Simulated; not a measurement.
# In8Ni2La2, r2SCAN: a self-consistent calculation at fixed positions

Program: an electronic-structure code (development build), plane waves with its own PAW datasets. The cell is a slab in vacuum. It was generated, and needn't be a real material.

## Input

Lengths are in Å, energies in eV and positions fractional. Keys for the starting density, mixing and convergence are left out.

```yaml
crystal:
  lattice:
    - [7.080214, 0.0, 0.0]
    - [0.15687, -8.859233, 0.0]
    - [0.0, 0.0, 20.86677705]
  atoms:
    - { symbol: In, position: [0.989483, 0.104666, 0.59265391] }
    - { symbol: In, position: [0.492083, 0.11568, 0.57487113] }
    - { symbol: Ni, position: [0.752295, 0.488251, 0.4372541] }
    - { symbol: Ni, position: [0.259143, 0.643101, 0.5268411] }
    - { symbol: In, position: [0.9534, 0.502834, 0.5470402] }
    - { symbol: In, position: [0.460613, 0.647088, 0.4207967] }
    - { symbol: In, position: [0.091271, 0.628748, 0.40734609] }
    - { symbol: In, position: [0.538331, 0.444307, 0.53885818] }
    - { symbol: La, position: [0.749303, 0.819834, 0.49584283] }
    - { symbol: La, position: [0.267019, 0.267171, 0.45613722] }
    - { symbol: In, position: [0.719195, 0.197623, 0.4688536] }
    - { symbol: In, position: [0.256981, 0.941122, 0.4899159] }
kpoints:
  mp_grid: { grid: [3, 2, 1], shift: [0.5, 0.5, 0.0] }
magnetization:
  spin_polarized: false
scf:
  occupations: { method: fermi_dirac, width: 0.0132 }
  lower_state_search: "off"
hamiltonian:
  pseudopotentials: { kind: paw }
  xc: r2scan
efield:
  axis: 3
  dipole_correction: true
basis:
  ecutwfc: 500
```

## Result

- Free energy: -69110.5230 eV per cell, -5759.2102 eV per atom (its zero depends on the PAW datasets)
- Energy extrapolated to zero smearing: -69110.5168 eV per cell
- Valence electrons: 162
- k-points at the start of the run: 3
- Spin: not polarised

Electrons near each atom are the smooth valence density's integral over a sphere (radii in Å: In 1.40, Ni 1.38, La 1.40). The spheres may overlap, only waves up to 11 Å⁻¹ are summed, and the values aren't ionic charges.

| Atom | Electrons |
|---|---|
| In 1 | 11.29 |
| In 2 | 11.45 |
| Ni 3 | 17.50 |
| Ni 4 | 17.45 |
| In 5 | 11.47 |
| In 6 | 11.64 |
| In 7 | 11.46 |
| In 8 | 11.58 |
| La 9 | 8.14 |
| La 10 | 8.20 |
| In 11 | 11.52 |
| In 12 | 11.50 |

Long-wave Fourier components of the smooth valence density, as its integral over the cell times exp(-iG·r), in electrons:

| h k l | d, Å | Re | Im |
|---|---|---|---|
| 0 0 1 | 20.867 | -149 | -3.81 |
| 0 0 2 | 10.433 | 116 | 6.31 |
| 0 1 0 | 8.859 | -30.5 | 3.63 |
| 0 1 1 | 8.155 | 39.2 | 10.9 |
| 0 1 -1 | 8.155 | 17.5 | -18.2 |
| 1 0 0 | 7.079 | -6.21 | -2.83 |
| 0 0 3 | 6.956 | -71.6 | -6.70 |
| 0 1 2 | 6.753 | -38.9 | -19.1 |
| 0 1 -2 | 6.753 | -5.60 | 26.7 |
| 1 0 1 | 6.704 | 9.40 | 4.80 |
| 1 0 -1 | 6.704 | 4.71 | 0.64 |
| 1 0 2 | 5.858 | -14.5 | -6.06 |
| 1 0 -2 | 5.858 | -3.41 | 0.72 |
| 1 1 0 | 5.579 | 20.1 | -4.06 |

This state isn't known to be the ground state.
